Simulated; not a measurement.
# Rh4Sn4Cs4, r2SCAN: a self-consistent calculation at fixed positions

Program: an electronic-structure code (development build), plane waves with its own PAW datasets. The cell is a known structure type with other elements put in, at an estimated volume. It was generated, and needn't be a real material.

## Input

Lengths are in Å, energies in eV and positions fractional. Keys for the starting density, mixing and convergence are left out.

```yaml
crystal:
  lattice:
    - [8.187037, 0.0, 0.0]
    - [0.0, 8.857244, 0.0]
    - [0.0, 0.0, 4.960845]
  atoms:
    - { symbol: Rh, position: [0.2067, 0.3697, 0.25] }
    - { symbol: Rh, position: [0.7933, 0.6303, 0.75] }
    - { symbol: Rh, position: [0.7067, 0.1303, 0.25] }
    - { symbol: Rh, position: [0.2933, 0.8697, 0.75] }
    - { symbol: Sn, position: [0.342, 0.0597, 0.25] }
    - { symbol: Sn, position: [0.658, 0.9403, 0.75] }
    - { symbol: Sn, position: [0.842, 0.4403, 0.25] }
    - { symbol: Sn, position: [0.158, 0.5597, 0.75] }
    - { symbol: Cs, position: [0.489, 0.664, 0.25] }
    - { symbol: Cs, position: [0.511, 0.336, 0.75] }
    - { symbol: Cs, position: [0.989, 0.836, 0.25] }
    - { symbol: Cs, position: [0.011, 0.164, 0.75] }
kpoints:
  mp_grid: { grid: [3, 2, 4], shift: [0.0, 0.5, 0.5] }
magnetization:
  spin_polarized: false
scf:
  occupations: { method: methfessel_paxton, width: 0.1303 }
  lower_state_search: "off"
hamiltonian:
  pseudopotentials: { kind: paw }
  xc: r2scan
basis:
  ecutwfc: 500
```

## Result

- Free energy: -72556.4079 eV per cell, -6046.3673 eV per atom (its zero depends on the PAW datasets)
- Energy extrapolated to zero smearing: -72556.4095 eV per cell
- Valence electrons: 160
- k-points at the start of the run: 4
- Spin: not polarised

Electrons near each atom are the smooth valence density's integral over a sphere (radii in Å: Rh 1.40, Sn 1.40, Cs 1.40). The spheres may overlap, only waves up to 11 Å⁻¹ are summed, and the values aren't ionic charges.

| Atom | Electrons |
|---|---|
| Rh 1 | 16.02 |
| Rh 2 | 16.02 |
| Rh 3 | 16.02 |
| Rh 4 | 16.02 |
| Sn 5 | 12.11 |
| Sn 6 | 12.11 |
| Sn 7 | 12.11 |
| Sn 8 | 12.11 |
| Cs 9 | 6.72 |
| Cs 10 | 6.72 |
| Cs 11 | 6.72 |
| Cs 12 | 6.72 |

Long-wave Fourier components of the smooth valence density, as its integral over the cell times exp(-iG·r), in electrons:

| h k l | d, Å | Re | Im |
|---|---|---|---|
| 1 1 0 | 6.012 | -21.9 | 0.00 |
| 1 -1 0 | 6.012 | -21.9 | 0.00 |
| 0 2 0 | 4.429 | 17.5 | 0.00 |
| 0 1 1 | 4.328 | -37.6 | 0.00 |
| 0 1 -1 | 4.328 | 37.6 | 0.00 |
| 2 0 0 | 4.093 | -42.7 | 0.00 |
| 1 2 0 | 3.895 | 25.9 | 0.00 |
| 1 -2 0 | 3.895 | -25.9 | 0.00 |
| 1 1 1 | 3.826 | 3.87 | 0.00 |
| 1 1 -1 | 3.826 | -3.87 | 0.00 |
| 1 -1 1 | 3.826 | 3.87 | 0.00 |
| 1 -1 -1 | 3.826 | -3.87 | 0.00 |
| 2 1 0 | 3.716 | -8.28 | 0.00 |
| 2 -1 0 | 3.716 | 8.28 | 0.00 |

This state isn't known to be the ground state.
